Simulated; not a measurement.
# Sm2S4Rb2, PBE: a self-consistent calculation at fixed positions

Program: an electronic-structure code (development build), plane waves with its own PAW datasets. The cell is strained, with displaced atoms. It was generated, and needn't be a real material.

## Input

Lengths are in Å, energies in eV and positions fractional. Keys for the starting density, mixing and convergence are left out.

```yaml
crystal:
  lattice:
    - [6.330839, 3.722565, 0.103233]
    - [-2.071433, 3.655281, -0.092015]
    - [2.289991, 1.149021, 7.742874]
  atoms:
    - { symbol: Sm, position: [0.000692, 0.518986, 0.500536] }
    - { symbol: Sm, position: [0.490321, 0.995663, 0.507833] }
    - { symbol: S, position: [0.27002, 0.4993, 0.687162] }
    - { symbol: S, position: [0.774662, 0.962167, 0.696052] }
    - { symbol: S, position: [0.225544, 0.017595, 0.318436] }
    - { symbol: S, position: [0.727686, 0.51067, 0.308179] }
    - { symbol: Rb, position: [0.995548, 0.995164, 0.981459] }
    - { symbol: Rb, position: [0.498639, 0.513185, 0.015199] }
kpoints:
  mp_grid: { grid: [3, 4, 3], shift: [0.5, 0.5, 0.0] }
magnetization:
  spin_polarized: false
scf:
  occupations: { method: fermi_dirac }
  lower_state_search: "off"
hamiltonian:
  pseudopotentials: { kind: paw }
  xc: pbe
basis:
  ecutwfc: 420
```

## Result

- Free energy: -26636.9509 eV per cell, -3329.6189 eV per atom (its zero depends on the PAW datasets)
- Energy extrapolated to zero smearing: -26636.1590 eV per cell
- Valence electrons: 74
- k-points at the start of the run: 18
- Spin: not polarised

Electrons near each atom are the smooth valence density's integral over a sphere (radii in Å: Sm 1.40, S 1.32, Rb 1.40). The spheres may overlap, only waves up to 11 Å⁻¹ are summed, and the values aren't ionic charges.

| Atom | Electrons |
|---|---|
| Sm 1 | 13.66 |
| Sm 2 | 13.63 |
| S 3 | 5.36 |
| S 4 | 5.35 |
| S 5 | 5.35 |
| S 6 | 5.31 |
| Rb 7 | 7.47 |
| Rb 8 | 7.47 |

Long-wave Fourier components of the smooth valence density, as its integral over the cell times exp(-iG·r), in electrons:

| h k l | d, Å | Re | Im |
|---|---|---|---|
| 0 0 1 | 7.700 | -21.1 | 1.02 |
| 1 0 0 | 6.939 | 0.26 | -0.73 |
| 1 0 1 | 6.278 | -0.07 | 2.62 |
| 1 0 -1 | 4.477 | -0.18 | 0.52 |
| 0 1 0 | 4.198 | -0.05 | 3.10 |
| 1 0 2 | 3.962 | -0.19 | 2.11 |
| 0 0 2 | 3.850 | 20.7 | -0.56 |
| 0 1 -1 | 3.756 | 0.93 | -2.81 |
| 2 0 1 | 3.641 | -8.63 | -0.14 |
| 1 1 0 | 3.639 | -9.28 | 0.26 |
| 0 1 1 | 3.619 | -0.96 | 0.49 |
| 1 -1 0 | 3.546 | -6.25 | -1.13 |
| 1 -1 1 | 3.505 | 16.2 | 1.90 |
| 1 1 1 | 3.474 | 16.6 | -0.89 |

This state isn't known to be the ground state.
